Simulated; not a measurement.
# AuF10NPdZr2, a composed functional: a self-consistent calculation at fixed positions

Program: an electronic-structure code (development build), plane waves with its own PAW datasets. The cell is a crystal's, with a point defect. It was generated, and needn't be a real material.

## Input

Lengths are in Å, energies in eV and positions fractional. Keys for the starting density, mixing and convergence are left out.

```yaml
crystal:
  lattice:
    - [4.664707, 3.482231, -0.098462]
    - [4.659126, -3.474765, 0.029087]
    - [3.428949, 0.130919, -6.912454]
  atoms:
    - { symbol: Au, position: [0.00219, 0.003825, 0.003415] }
    - { symbol: F, position: [0.225574, 0.789107, 0.693684] }
    - { symbol: "N", position: [0.216781, 0.746238, 0.306943] }
    - { symbol: F, position: [0.756443, 0.18499, 0.317377] }
    - { symbol: F, position: [0.805487, 0.238789, 0.686705] }
    - { symbol: Pd, position: [0.999816, 0.994047, 0.505308] }
    - { symbol: F, position: [0.278556, 0.272033, 0.889356] }
    - { symbol: F, position: [0.716589, 0.730133, 0.11303] }
    - { symbol: F, position: [0.333504, 0.65129, 2.5e-05] }
    - { symbol: F, position: [0.65115, 0.330158, 0.000422] }
    - { symbol: Zr, position: [0.51555, 0.510551, 0.753585] }
    - { symbol: Zr, position: [0.501243, 0.495164, 0.232226] }
    - { symbol: F, position: [0.272178, 0.24741, 0.350675] }
    - { symbol: F, position: [0.738888, 0.752227, 0.646632] }
    - { symbol: F, position: [0.512641, 0.501764, 0.489732] }
kpoints:
  mp_grid: { grid: [4, 4, 3], shift: [0.5, 0.5, 0.0] }
magnetization:
  spin_polarized: false
scf:
  occupations: { method: fermi_dirac }
  lower_state_search: "off"
hamiltonian:
  pseudopotentials: { kind: paw }
  xc: { exchange: r2scan, correlation: pbesol }
basis:
  ecutwfc: 500
```

## Result

- Free energy: -37081.0965 eV per cell, -2472.0731 eV per atom (its zero depends on the PAW datasets)
- Energy extrapolated to zero smearing: -37080.9301 eV per cell
- Valence electrons: 136
- k-points at the start of the run: 24
- Spin: not polarised

Electrons near each atom are the smooth valence density's integral over a sphere (radii in Å: Au 1.40, F 0.96, N 1.02, Pd 1.40, Zr 1.40). The spheres may overlap, only waves up to 11 Å⁻¹ are summed, and the values aren't ionic charges.

| Atom | Electrons |
|---|---|
| Au 1 | 17.46 |
| F 2 | 6.77 |
| N 3 | 4.63 |
| F 4 | 6.76 |
| F 5 | 6.79 |
| Pd 6 | 16.92 |
| F 7 | 6.77 |
| F 8 | 6.81 |
| F 9 | 6.81 |
| F 10 | 6.82 |
| Zr 11 | 10.48 |
| Zr 12 | 10.88 |
| F 13 | 6.78 |
| F 14 | 6.81 |
| F 15 | 6.84 |

Long-wave Fourier components of the smooth valence density, as its integral over the cell times exp(-iG·r), in electrons:

| h k l | d, Å | Re | Im |
|---|---|---|---|
| 0 0 1 | 6.883 | 1.79 | 1.41 |
| 0 1 0 | 5.376 | 2.95 | -1.52 |
| 1 0 0 | 5.296 | 0.35 | 2.63 |
| 1 0 1 | 5.034 | -4.33 | 0.49 |
| 0 1 1 | 4.909 | -8.11 | -0.16 |
| 1 1 1 | 4.595 | 2.90 | 2.01 |
| 1 1 0 | 4.160 | 60.0 | 0.94 |
| 0 1 -1 | 3.782 | 0.22 | -0.36 |
| 1 0 -1 | 3.675 | -3.24 | -5.23 |
| 1 1 2 | 3.554 | 8.44 | -2.05 |
| 1 -1 0 | 3.477 | 43.5 | 0.65 |
| 0 0 2 | 3.442 | 13.2 | -2.98 |
| 1 0 2 | 3.420 | 44.1 | -3.66 |
| 0 1 2 | 3.322 | 45.9 | -0.42 |

This state isn't known to be the ground state.
